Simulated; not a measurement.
# Bi2Se2Te, HSE06: a self-consistent calculation at fixed positions

Program: an electronic-structure code (development build), plane waves with its own PAW datasets. The cell matches entry 9004849 of the Crystallography Open Database, at 1.035 times its volume per atom.

## Input

Lengths are in Å, energies in eV and positions fractional. Keys for the starting density, mixing and convergence are left out.

```yaml
crystal:
  lattice:
    - [4.23095, 0.0, 0.0]
    - [-2.115475, 3.664116, 0.0]
    - [-2.115475, 1.221372, 9.823664]
  atoms:
    - { symbol: Bi, position: [0.39806, 0.60194, 0.19418] }
    - { symbol: Bi, position: [0.60194, 0.39806, 0.80582] }
    - { symbol: Se, position: [0.2116, 0.7884, 0.6348] }
    - { symbol: Se, position: [0.7884, 0.2116, 0.3652] }
    - { symbol: Te, position: [0.0, 0.0, 0.0] }
kpoints:
  mp_grid: { grid: [3, 3, 1], shift: [0, 0, 0] }
magnetization:
  spin_polarized: false
scf:
  occupations: { method: fermi_dirac, width: 0.1498 }
hamiltonian:
  pseudopotentials: { kind: paw }
  xc: hse06
basis:
  ecutwfc: 420
```

## Result

The hybrid ran on the mesh above. Its free energy and density were then corrected to a 5×5×2 mesh, by adding the change that a PBE run showed between the two meshes.

- Free energy: -42727.0840 eV per cell, -8545.4168 eV per atom (its zero depends on the PAW datasets)
- Valence electrons: 78
- k-points at the start of the run: 4
- Spin: not polarised

Electrons near each atom are the smooth valence density's integral over a sphere (radii in Å: Bi 1.40, Se 1.40, Te 1.40). The spheres may overlap, only waves up to 11 Å⁻¹ are summed, and the values aren't ionic charges.

| Atom | Electrons |
|---|---|
| Bi 1 | 12.62 |
| Bi 2 | 12.62 |
| Se 3 | 14.83 |
| Se 4 | 14.83 |
| Te 5 | 14.22 |

Long-wave Fourier components of the smooth valence density, as its integral over the cell times exp(-iG·r), in electrons:

| h k l | d, Å | Re | Im |
|---|---|---|---|
| 0 0 1 | 9.824 | 4.23 | 0.00 |
| 0 0 2 | 4.912 | -7.86 | 0.00 |
| 0 1 0 | 3.636 | 1.71 | 0.00 |
| 1 0 0 | 3.636 | 1.71 | 0.00 |
| 1 -1 -1 | 3.636 | 1.71 | 0.00 |
| 0 1 1 | 3.556 | -5.32 | 0.00 |
| 1 0 -1 | 3.556 | -5.32 | 0.00 |
| 1 -1 0 | 3.556 | -5.32 | 0.00 |
| 0 1 -1 | 3.281 | 8.91 | 0.00 |
| 1 0 1 | 3.281 | 8.91 | 0.00 |
| 1 -1 -2 | 3.281 | 8.92 | 0.00 |
| 0 0 3 | 3.275 | 14.2 | 0.00 |
| 0 1 2 | 3.112 | 46.7 | 0.00 |
| 1 0 -2 | 3.112 | 46.7 | 0.00 |

This state isn't known to be the ground state.
